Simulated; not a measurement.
# Ag2O2S2La2, PBE: a self-consistent calculation at fixed positions

Program: an electronic-structure code (development build), plane waves with its own PAW datasets. The cell is strained, with displaced atoms. It was generated, and needn't be a real material.

## Input

Lengths are in Å, energies in eV and positions fractional. Keys for the starting density, mixing and convergence are left out.

```yaml
crystal:
  lattice:
    - [4.037827, -0.077214, 0.037978]
    - [-0.077214, 4.155877, 0.026111]
    - [0.084762, 0.058277, 9.115726]
  atoms:
    - { symbol: Ag, position: [0.76979, 0.255402, 0.523012] }
    - { symbol: Ag, position: [0.227746, 0.79645, 0.501035] }
    - { symbol: O, position: [0.697011, 0.190207, 0.991177] }
    - { symbol: O, position: [0.237035, 0.732466, 0.980396] }
    - { symbol: S, position: [0.225373, 0.250513, 0.687444] }
    - { symbol: S, position: [0.754939, 0.747147, 0.291512] }
    - { symbol: La, position: [0.251674, 0.213015, 0.106328] }
    - { symbol: La, position: [0.741619, 0.761552, 0.871196] }
kpoints:
  mp_grid: { grid: [5, 4, 2], shift: [0.5, 0.0, 0.0] }
magnetization:
  spin_polarized: false
scf:
  occupations: { method: fermi_dirac, width: 0.0128 }
  lower_state_search: "off"
hamiltonian:
  pseudopotentials: { kind: paw }
  xc: pbe
basis:
  ecutwfc: 420
```

## Result

- Free energy: -30630.0032 eV per cell, -3828.7504 eV per atom (its zero depends on the PAW datasets)
- Energy extrapolated to zero smearing: -30630.0032 eV per cell
- Valence electrons: 84
- k-points at the start of the run: 22
- Spin: not polarised

Electrons near each atom are the smooth valence density's integral over a sphere (radii in Å: Ag 1.40, O 0.95, S 1.32, La 1.40). The spheres may overlap, only waves up to 11 Å⁻¹ are summed, and the values aren't ionic charges.

| Atom | Electrons |
|---|---|
| Ag 1 | 18.10 |
| Ag 2 | 18.03 |
| O 3 | 5.83 |
| O 4 | 5.77 |
| S 5 | 5.38 |
| S 6 | 5.22 |
| La 7 | 8.42 |
| La 8 | 8.47 |

Long-wave Fourier components of the smooth valence density, as its integral over the cell times exp(-iG·r), in electrons:

| h k l | d, Å | Re | Im |
|---|---|---|---|
| 0 0 1 | 9.114 | -13.6 | 4.50 |
| 0 0 2 | 4.557 | 35.8 | -3.45 |
| 0 1 0 | 4.153 | 7.03 | -0.07 |
| 1 0 0 | 4.035 | 3.03 | -0.18 |
| 0 1 1 | 3.798 | 0.08 | 0.32 |
| 0 1 -1 | 3.761 | -2.19 | 1.25 |
| 1 0 1 | 3.716 | -7.73 | 0.22 |
| 1 0 -1 | 3.664 | -3.30 | -0.68 |
| 0 1 2 | 3.090 | -11.0 | -1.95 |
| 1 0 2 | 3.050 | -5.59 | -3.28 |
| 0 1 -2 | 3.050 | 20.3 | -0.88 |
| 0 0 3 | 3.038 | -16.0 | 7.91 |
| 1 0 -2 | 2.993 | 8.83 | -1.25 |
| 1 -1 0 | 2.951 | -20.0 | -3.95 |

This state isn't known to be the ground state.
